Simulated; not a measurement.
# Bi2YIO4, r2SCAN: a self-consistent calculation at fixed positions

Program: an electronic-structure code (development build), plane waves with its own PAW datasets. The cell is strained, with displaced atoms. It was generated, and needn't be a real material.

## Input

Lengths are in Å, energies in eV and positions fractional. Keys for the starting density, mixing and convergence are left out.

```yaml
crystal:
  lattice:
    - [3.800736, 0.055144, -0.043279]
    - [0.055144, 3.701779, -0.003836]
    - [-0.106063, -0.009401, 9.369085]
  atoms:
    - { symbol: Bi, position: [0.48068, 0.515432, 0.741974] }
    - { symbol: Bi, position: [0.478013, 0.507969, 0.245205] }
    - { symbol: "Y", position: [0.948369, 0.972124, 0.995805] }
    - { symbol: I, position: [0.054256, 0.040563, 0.501826] }
    - { symbol: O, position: [0.535981, 0.091897, 0.862075] }
    - { symbol: O, position: [0.018497, 0.471202, 0.844692] }
    - { symbol: O, position: [0.534751, 0.003462, 0.145888] }
    - { symbol: O, position: [0.036815, 0.443631, 0.142348] }
kpoints:
  mp_grid: { grid: [5, 5, 2], shift: [0.5, 0.0, 0.5] }
magnetization:
  spin_polarized: false
scf:
  occupations: { method: fermi_dirac }
  lower_state_search: "off"
hamiltonian:
  pseudopotentials: { kind: paw }
  xc: r2scan
basis:
  ecutwfc: 500
```

## Result

- Free energy: -38487.4248 eV per cell, -4810.9281 eV per atom (its zero depends on the PAW datasets)
- Energy extrapolated to zero smearing: -38487.4248 eV per cell
- Valence electrons: 82
- k-points at the start of the run: 25
- Spin: not polarised

Electrons near each atom are the smooth valence density's integral over a sphere (radii in Å: Bi 1.40, Y 1.40, I 1.40, O 0.95). The spheres may overlap, only waves up to 11 Å⁻¹ are summed, and the values aren't ionic charges.

| Atom | Electrons |
|---|---|
| Bi 1 | 13.11 |
| Bi 2 | 13.15 |
| Y 3 | 9.25 |
| I 4 | 15.19 |
| O 5 | 5.91 |
| O 6 | 5.84 |
| O 7 | 5.88 |
| O 8 | 5.88 |

Long-wave Fourier components of the smooth valence density, as the integral over the cell of the density times exp(-iG·r), in electrons:

| h k l | d, Å | Re | Im |
|---|---|---|---|
| 0 0 1 | 9.367 | 7.93 | 0.54 |
| 0 0 2 | 4.684 | -6.23 | -1.81 |
| 1 0 0 | 3.799 | -1.29 | -3.88 |
| 0 1 0 | 3.701 | -1.34 | -5.99 |
| 1 0 -1 | 3.548 | -4.34 | 5.43 |
| 1 0 1 | 3.493 | -5.38 | 6.87 |
| 0 1 -1 | 3.444 | -5.43 | 1.30 |
| 0 1 1 | 3.440 | -3.64 | -0.38 |
| 0 0 3 | 3.122 | -21.4 | 0.44 |
| 1 0 -2 | 2.984 | 30.1 | -0.86 |
| 1 0 2 | 2.918 | 27.6 | 1.20 |
| 0 1 -2 | 2.906 | 28.9 | -2.38 |
| 0 1 2 | 2.901 | 32.1 | -1.12 |
| 1 1 0 | 2.691 | 10.0 | 1.08 |

This state isn't known to be the ground state.
